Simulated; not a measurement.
# Ag2BrClN2H6, a composed functional: a self-consistent calculation at fixed positions

Program: an electronic-structure code (development build), plane waves with its own PAW datasets. The cell is a crystal's, with a point defect. It was generated, and needn't be a real material.

## Input

Lengths are in Å, energies in eV and positions fractional. Keys for the starting density, mixing and convergence are left out.

```yaml
crystal:
  lattice:
    - [4.007942, -0.044323, -0.133476]
    - [-0.06208, 5.934307, 0.21741]
    - [-1.062165, 0.257352, 6.539689]
  atoms:
    - { symbol: Ag, position: [0.676502, 0.243181, 0.041874] }
    - { symbol: Ag, position: [0.354017, 0.758493, 0.962406] }
    - { symbol: Br, position: [0.04075, 0.241309, 0.773028] }
    - { symbol: Cl, position: [0.961932, 0.754948, 0.234706] }
    - { symbol: "N", position: [0.466288, 0.252044, 0.315193] }
    - { symbol: "N", position: [0.540023, 0.751482, 0.675919] }
    - { symbol: H, position: [0.628838, 0.245072, 0.433278] }
    - { symbol: H, position: [0.354318, 0.752439, 0.565685] }
    - { symbol: H, position: [0.341671, 0.398771, 0.312937] }
    - { symbol: H, position: [0.686962, 0.901675, 0.681773] }
    - { symbol: H, position: [0.658773, 0.607575, 0.695186] }
    - { symbol: H, position: [0.342162, 0.090077, 0.315187] }
kpoints:
  mp_grid: { grid: [5, 3, 3], shift: [0.0, 0.0, 0.0] }
magnetization:
  spin_polarized: false
scf:
  occupations: { method: cold, width: 0.2152 }
  lower_state_search: "off"
hamiltonian:
  pseudopotentials: { kind: paw }
  xc: { exchange: { slater: 0.27, pbe: 0.73 }, correlation: lda }
basis:
  ecutwfc: 420
```

## Result

- Free energy: -19931.7921 eV per cell, -1660.9827 eV per atom (its zero depends on the PAW datasets)
- Energy extrapolated to zero smearing: -19931.7921 eV per cell
- Valence electrons: 68
- k-points at the start of the run: 23
- Spin: not polarised

Electrons near each atom are the smooth valence density's integral over a sphere (radii in Å: Ag 1.40, Br 1.40, Cl 1.28, N 1.02, H 0.66). The spheres may overlap, only waves up to 11 Å⁻¹ are summed, and the values aren't ionic charges.

| Atom | Electrons |
|---|---|
| Ag 1 | 18.09 |
| Ag 2 | 18.00 |
| Br 3 | 6.15 |
| Cl 4 | 6.21 |
| N 5 | 5.57 |
| N 6 | 5.59 |
| H 7 | 1.19 |
| H 8 | 1.13 |
| H 9 | 0.96 |
| H 10 | 0.88 |
| H 11 | 1.04 |
| H 12 | 0.85 |

Long-wave Fourier components of the smooth valence density, as its integral over the cell times exp(-iG·r), in electrons:

| h k l | d, Å | Re | Im |
|---|---|---|---|
| 0 0 1 | 6.488 | 28.0 | -0.86 |
| 0 1 0 | 5.921 | 2.19 | 0.37 |
| 0 1 1 | 4.543 | -6.32 | -0.14 |
| 0 1 -1 | 4.221 | 9.17 | -0.49 |
| 1 0 0 | 3.935 | -17.0 | 1.76 |
| 1 0 -1 | 3.694 | -14.0 | 1.95 |
| 1 -1 0 | 3.289 | -19.3 | 1.45 |
| 1 1 0 | 3.265 | 18.5 | -1.47 |
| 0 0 2 | 3.244 | 10.8 | -0.63 |
| 1 -1 -1 | 3.206 | -5.03 | 1.31 |
| 1 0 1 | 3.110 | -4.21 | 0.26 |
| 1 1 -1 | 3.067 | 3.42 | -1.51 |
| 0 2 0 | 2.961 | -38.7 | 0.32 |
| 0 1 2 | 2.937 | -2.64 | -0.17 |

This state isn't known to be the ground state.
